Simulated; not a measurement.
# LaCo9As2, a composed functional: a self-consistent calculation at fixed positions

Program: an electronic-structure code (development build), plane waves with its own PAW datasets. The cell is a known structure type with other elements put in, at an estimated volume. It was generated, and needn't be a real material.

## Input

Lengths are in Å, energies in eV and positions fractional. Keys for the starting density, mixing and convergence are left out.

```yaml
crystal:
  lattice:
    - [4.984059, 0.0, 0.0]
    - [-2.492029, 4.316326, 0.0]
    - [0.0, -2.877547, 8.055236]
  atoms:
    - { symbol: La, position: [0.0, 0.0, 0.0] }
    - { symbol: Co, position: [0.5, 0.0001, 0.5001] }
    - { symbol: Co, position: [0.66645, 0.3328, 0.99925] }
    - { symbol: Co, position: [0.33355, 0.6672, 0.00075] }
    - { symbol: Co, position: [0.58665, 0.6694, 0.25605] }
    - { symbol: Co, position: [0.58665, 0.1733, 0.25605] }
    - { symbol: Co, position: [0.08275, 0.6694, 0.25605] }
    - { symbol: Co, position: [0.41335, 0.3306, 0.74395] }
    - { symbol: Co, position: [0.91725, 0.3306, 0.74395] }
    - { symbol: Co, position: [0.41335, 0.8267, 0.74395] }
    - { symbol: As, position: [0.1447, 0.2894, 0.4341] }
    - { symbol: As, position: [0.8553, 0.7106, 0.5659] }
kpoints:
  mp_grid: { grid: [4, 5, 3], shift: [0.5, 0.0, 0.5] }
magnetization:
  spin_polarized: false
scf:
  occupations: { method: fermi_dirac }
  lower_state_search: "off"
hamiltonian:
  pseudopotentials: { kind: paw }
  xc:
    exchange: { pbe: { weight: 1.0, kappa: 0.788, mu: 0.2658 } }
    correlation: pbesol
basis:
  ecutwfc: 420
```

## Result

- Free energy: -62402.7871 eV per cell, -5200.2323 eV per atom (its zero depends on the PAW datasets)
- Energy extrapolated to zero smearing: -62402.3566 eV per cell
- Valence electrons: 194
- k-points at the start of the run: 30
- Spin: not polarised

Electrons near each atom are the smooth valence density's integral over a sphere (radii in Å: La 1.40, Co 1.39, As 1.40). The spheres may overlap, only waves up to 11 Å⁻¹ are summed, and the values aren't ionic charges.

| Atom | Electrons |
|---|---|
| La 1 | 8.36 |
| Co 2 | 16.74 |
| Co 3 | 16.79 |
| Co 4 | 16.79 |
| Co 5 | 16.78 |
| Co 6 | 16.78 |
| Co 7 | 16.78 |
| Co 8 | 16.78 |
| Co 9 | 16.78 |
| Co 10 | 16.78 |
| As 11 | 13.72 |
| As 12 | 13.72 |

Long-wave Fourier components of the smooth valence density, as its integral over the cell times exp(-iG·r), in electrons:

| h k l | d, Å | Re | Im |
|---|---|---|---|
| 0 0 1 | 8.055 | -3.68 | 0.01 |
| 0 1 -1 | 4.249 | -32.3 | 0.00 |
| 1 0 0 | 4.249 | -32.3 | 0.00 |
| 1 -1 0 | 4.249 | -32.3 | -0.01 |
| 1 0 -1 | 4.065 | -14.0 | 0.01 |
| 0 1 0 | 4.065 | -14.1 | -0.01 |
| 1 -1 1 | 4.065 | -14.1 | 0.00 |
| 0 0 2 | 4.028 | -20.6 | -0.02 |
| 1 0 1 | 3.512 | 1.11 | -0.01 |
| 0 1 -2 | 3.512 | 1.11 | 0.01 |
| 1 -1 -1 | 3.512 | 1.10 | 0.02 |
| 0 1 1 | 3.219 | -1.88 | 0.02 |
| 1 0 -2 | 3.219 | -1.88 | -0.02 |
| 1 -1 2 | 3.219 | -1.89 | 0.01 |

This state isn't known to be the ground state.
